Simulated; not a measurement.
# Ge2F2Y2, r2SCAN: a self-consistent calculation at fixed positions

Program: an electronic-structure code (development build), plane waves with its own PAW datasets. The cell is a known structure type with other elements put in, then strained and with its atoms displaced. It was generated, and needn't be a real material.

## Input

Lengths are in Å, energies in eV and positions fractional. Keys for the starting density, mixing and convergence are left out.

```yaml
crystal:
  lattice:
    - [2.179396, 3.719576, -0.05758]
    - [-2.266045, 3.769603, -0.038617]
    - [-0.031427, -0.092045, 6.732083]
  atoms:
    - { symbol: Ge, position: [0.304994, 0.352053, 0.827982] }
    - { symbol: Ge, position: [0.660444, 0.68536, 0.332912] }
    - { symbol: F, position: [0.348466, 0.325019, 0.259367] }
    - { symbol: F, position: [0.667633, 0.639798, 0.742487] }
    - { symbol: "Y", position: [0.0143, 0.993368, 0.046977] }
    - { symbol: "Y", position: [0.01569, 0.041612, 0.530194] }
kpoints:
  mp_grid: { grid: [5, 5, 3], shift: [0.5, 0.5, 0.5] }
magnetization:
  spin_polarized: false
scf:
  occupations: { method: fermi_dirac, width: 0.0546 }
  lower_state_search: "off"
hamiltonian:
  pseudopotentials: { kind: paw }
  xc: r2scan
basis:
  ecutwfc: 500
```

## Result

- Free energy: -17944.4972 eV per cell, -2990.7495 eV per atom (its zero depends on the PAW datasets)
- Energy extrapolated to zero smearing: -17944.4705 eV per cell
- Valence electrons: 64
- k-points at the start of the run: 38
- Spin: not polarised

Electrons near each atom are the smooth valence density's integral over a sphere (radii in Å: Ge 1.40, F 0.96, Y 1.40). The spheres may overlap, only waves up to 11 Å⁻¹ are summed, and the values aren't ionic charges.

| Atom | Electrons |
|---|---|
| Ge 1 | 12.86 |
| Ge 2 | 12.94 |
| F 3 | 6.65 |
| F 4 | 6.65 |
| Y 5 | 8.85 |
| Y 6 | 8.86 |

Long-wave Fourier components of the smooth valence density, as its integral over the cell times exp(-iG·r), in electrons:

| h k l | d, Å | Re | Im |
|---|---|---|---|
| 0 0 1 | 6.730 | -1.30 | -0.76 |
| 0 1 0 | 3.861 | -4.43 | -0.78 |
| 1 0 0 | 3.784 | -2.92 | -2.07 |
| 1 1 0 | 3.743 | -4.51 | -2.85 |
| 0 0 2 | 3.365 | -12.0 | 12.1 |
| 0 1 -1 | 3.357 | -6.84 | -3.17 |
| 0 1 1 | 3.341 | 5.76 | -10.3 |
| 1 0 -1 | 3.329 | -5.10 | -10.3 |
| 1 1 -1 | 3.309 | 4.80 | 9.93 |
| 1 0 1 | 3.268 | 7.55 | -7.12 |
| 1 1 1 | 3.235 | -3.32 | 9.78 |
| 0 1 -2 | 2.544 | 17.9 | 10.6 |
| 1 0 -2 | 2.542 | 15.7 | 10.4 |
| 1 1 -2 | 2.536 | 17.8 | 10.4 |

This state isn't known to be the ground state.
